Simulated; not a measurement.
# Yb2B4Ru6, PBE: a self-consistent calculation at fixed positions

Program: an electronic-structure code (development build), plane waves with its own PAW datasets. The cell matches entry 4331432 of the Crystallography Open Database, at 1.045 times its volume per atom.

## Input

Lengths are in Å, energies in eV and positions fractional. Keys for the starting density, mixing and convergence are left out.

```yaml
crystal:
  lattice:
    - [5.53387864, 0.0, 0.0]
    - [-2.76693932, 4.79247689, 0.0]
    - [0.0, 0.0, 6.09396317]
  atoms:
    - { symbol: Yb, position: [0.0, 0.0, 0.0], spin: 1.0 }
    - { symbol: Yb, position: [0.0, 0.0, 0.5], spin: 1.0 }
    - { symbol: B, position: [0.3333, 0.6667, 0.0] }
    - { symbol: B, position: [0.3333, 0.6667, 0.5] }
    - { symbol: B, position: [0.6666, 0.3333, 0.0] }
    - { symbol: B, position: [0.6666, 0.3333, 0.5] }
    - { symbol: Ru, position: [0.5, 0.0, 0.25], spin: 2.0 }
    - { symbol: Ru, position: [0.5, 0.0, 0.75], spin: 2.0 }
    - { symbol: Ru, position: [0.5, 0.5, 0.25], spin: 2.0 }
    - { symbol: Ru, position: [0.5, 0.5, 0.75], spin: 2.0 }
    - { symbol: Ru, position: [0.0, 0.5, 0.25], spin: 2.0 }
    - { symbol: Ru, position: [0.0, 0.5, 0.75], spin: 2.0 }
kpoints:
  mp_grid: { grid: [4, 4, 3], shift: [0.0, 0.0, 0.0] }
magnetization:
  spin_polarized: true
scf:
  occupations: { method: fermi_dirac }
hamiltonian:
  pseudopotentials: { kind: paw }
  xc: pbe
basis:
  ecutwfc: 420
```

## Result

- Free energy: -63490.2349 eV per cell, -5290.8529 eV per atom (its zero depends on the PAW datasets)
- Energy extrapolated to zero smearing: -63489.9797 eV per cell
- Valence electrons: 156
- k-points at the start of the run: 14
- Spin: collinear, with every site's spin moment under 0.01 μB

Electrons near each atom are the smooth valence density's integral over a sphere (radii in Å: Yb 1.40, B 1.15, Ru 1.40). The spheres may overlap, only waves up to 11 Å⁻¹ are summed, and the values aren't ionic charges.

| Atom | Electrons |
|---|---|
| Yb 1 | 22.08 |
| Yb 2 | 22.08 |
| B 3 | 3.09 |
| B 4 | 3.09 |
| B 5 | 3.09 |
| B 6 | 3.09 |
| Ru 7 | 15.43 |
| Ru 8 | 15.43 |
| Ru 9 | 15.43 |
| Ru 10 | 15.43 |
| Ru 11 | 15.43 |
| Ru 12 | 15.43 |

Long-wave Fourier components of the smooth valence density, as its integral over the cell times exp(-iG·r), in electrons:

| h k l | d, Å | Re | Im |
|---|---|---|---|
| 1 0 0 | 4.793 | 10.1 | 0.00 |
| 1 -1 0 | 4.793 | 10.1 | 0.00 |
| 0 1 0 | 4.793 | 10.1 | 0.00 |
| 0 0 2 | 3.047 | -19.9 | 0.00 |
| 2 -1 0 | 2.767 | 17.8 | 0.00 |
| 1 1 0 | 2.767 | 17.8 | 0.00 |
| 1 -2 0 | 2.767 | 17.8 | 0.00 |
| 1 0 2 | 2.571 | 44.0 | 0.00 |
| 1 0 -2 | 2.571 | 44.0 | 0.00 |
| 1 -1 2 | 2.571 | 44.0 | 0.00 |
| 1 -1 -2 | 2.571 | 44.0 | 0.00 |
| 0 1 2 | 2.571 | 44.0 | 0.00 |
| 0 1 -2 | 2.571 | 44.0 | 0.00 |
| 2 0 0 | 2.396 | 71.3 | 0.00 |

This state isn't known to be the ground state.
